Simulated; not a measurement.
# O6Sr2YRuNa4Cd2As2, PBE: a self-consistent calculation at fixed positions

Program: an electronic-structure code (development build), plane waves with its own PAW datasets. The cell is a stack of two films. It was generated, and needn't be a real material.

## Input

Lengths are in Å, energies in eV and positions fractional. Keys for the starting density, mixing and convergence are left out.

```yaml
crystal:
  lattice:
    - [5.805122, 0.006429, 0.039483]
    - [-0.006253, -5.715139, -0.008542]
    - [0.07034, 0.015646, 10.38978]
  atoms:
    - { symbol: O, position: [0.763809, 0.821386, 0.291949] }
    - { symbol: O, position: [0.97208, 0.07271, 0.111506] }
    - { symbol: O, position: [0.226281, 0.295353, 0.301843] }
    - { symbol: O, position: [0.462731, 0.571858, 0.094083] }
    - { symbol: O, position: [0.220359, 0.845641, 0.285711] }
    - { symbol: O, position: [0.734521, 0.322203, 0.283749] }
    - { symbol: Sr, position: [0.965012, 0.561304, 0.103786] }
    - { symbol: Sr, position: [0.470707, 0.070845, 0.109282] }
    - { symbol: "Y", position: [0.465213, 0.586514, 0.303309] }
    - { symbol: Ru, position: [0.978024, 0.045672, 0.289964] }
    - { symbol: Na, position: [0.680799, 0.564784, 0.816413] }
    - { symbol: Na, position: [0.360556, 0.046505, 0.851732] }
    - { symbol: Na, position: [0.927481, 0.047464, 0.636915] }
    - { symbol: Na, position: [0.930643, 0.560263, 0.445715] }
    - { symbol: Cd, position: [0.455716, 0.792515, 0.542805] }
    - { symbol: Cd, position: [0.434888, 0.301776, 0.547489] }
    - { symbol: As, position: [0.213435, 0.56812, 0.7059] }
    - { symbol: As, position: [0.837866, 0.064302, 0.957366] }
kpoints:
  mp_grid: { grid: [3, 3, 2], shift: [0.5, 0.5, 0.0] }
magnetization:
  spin_polarized: false
scf:
  occupations: { method: fermi_dirac }
  lower_state_search: "off"
hamiltonian:
  pseudopotentials: { kind: paw }
  xc: pbe
basis:
  ecutwfc: 420
```

## Result

- Free energy: -52390.8795 eV per cell, -2910.6044 eV per atom (its zero depends on the PAW datasets)
- Energy extrapolated to zero smearing: -52390.7260 eV per cell
- Valence electrons: 189
- k-points at the start of the run: 10
- Spin: not polarised

Electrons near each atom are the smooth valence density's integral over a sphere (radii in Å: O 0.95, Sr 1.40, Y 1.40, Ru 1.40, Na 1.40, Cd 1.40, As 1.40). The spheres may overlap, only waves up to 11 Å⁻¹ are summed, and the values aren't ionic charges.

| Atom | Electrons |
|---|---|
| O 1 | 5.78 |
| O 2 | 5.80 |
| O 3 | 5.64 |
| O 4 | 5.55 |
| O 5 | 5.79 |
| O 6 | 5.63 |
| Sr 7 | 8.00 |
| Sr 8 | 8.12 |
| Y 9 | 9.45 |
| Ru 10 | 16.22 |
| Na 11 | 8.24 |
| Na 12 | 8.27 |
| Na 13 | 8.23 |
| Na 14 | 8.35 |
| Cd 15 | 18.87 |
| Cd 16 | 18.78 |
| As 17 | 14.03 |
| As 18 | 14.51 |

Long-wave Fourier components of the smooth valence density, as its integral over the cell times exp(-iG·r), in electrons:

| h k l | d, Å | Re | Im |
|---|---|---|---|
| 0 0 1 | 10.389 | -21.4 | -18.6 |
| 1 0 0 | 5.805 | -10.7 | -5.41 |
| 0 1 0 | 5.715 | 6.36 | 1.49 |
| 0 0 2 | 5.194 | -4.34 | -10.6 |
| 1 0 1 | 5.097 | 29.2 | 4.15 |
| 1 0 -1 | 5.038 | 9.92 | 34.5 |
| 0 1 -1 | 5.014 | 19.6 | 0.33 |
| 0 1 1 | 5.001 | 14.4 | -16.4 |
| 1 -1 0 | 4.077 | 15.1 | 17.5 |
| 1 1 0 | 4.068 | 21.2 | 3.32 |
| 1 0 2 | 3.897 | -35.6 | 18.5 |
| 0 1 -2 | 3.850 | 5.99 | -9.69 |
| 1 0 -2 | 3.845 | -6.51 | -2.76 |
| 0 1 2 | 3.838 | 6.18 | -0.66 |

This state isn't known to be the ground state.
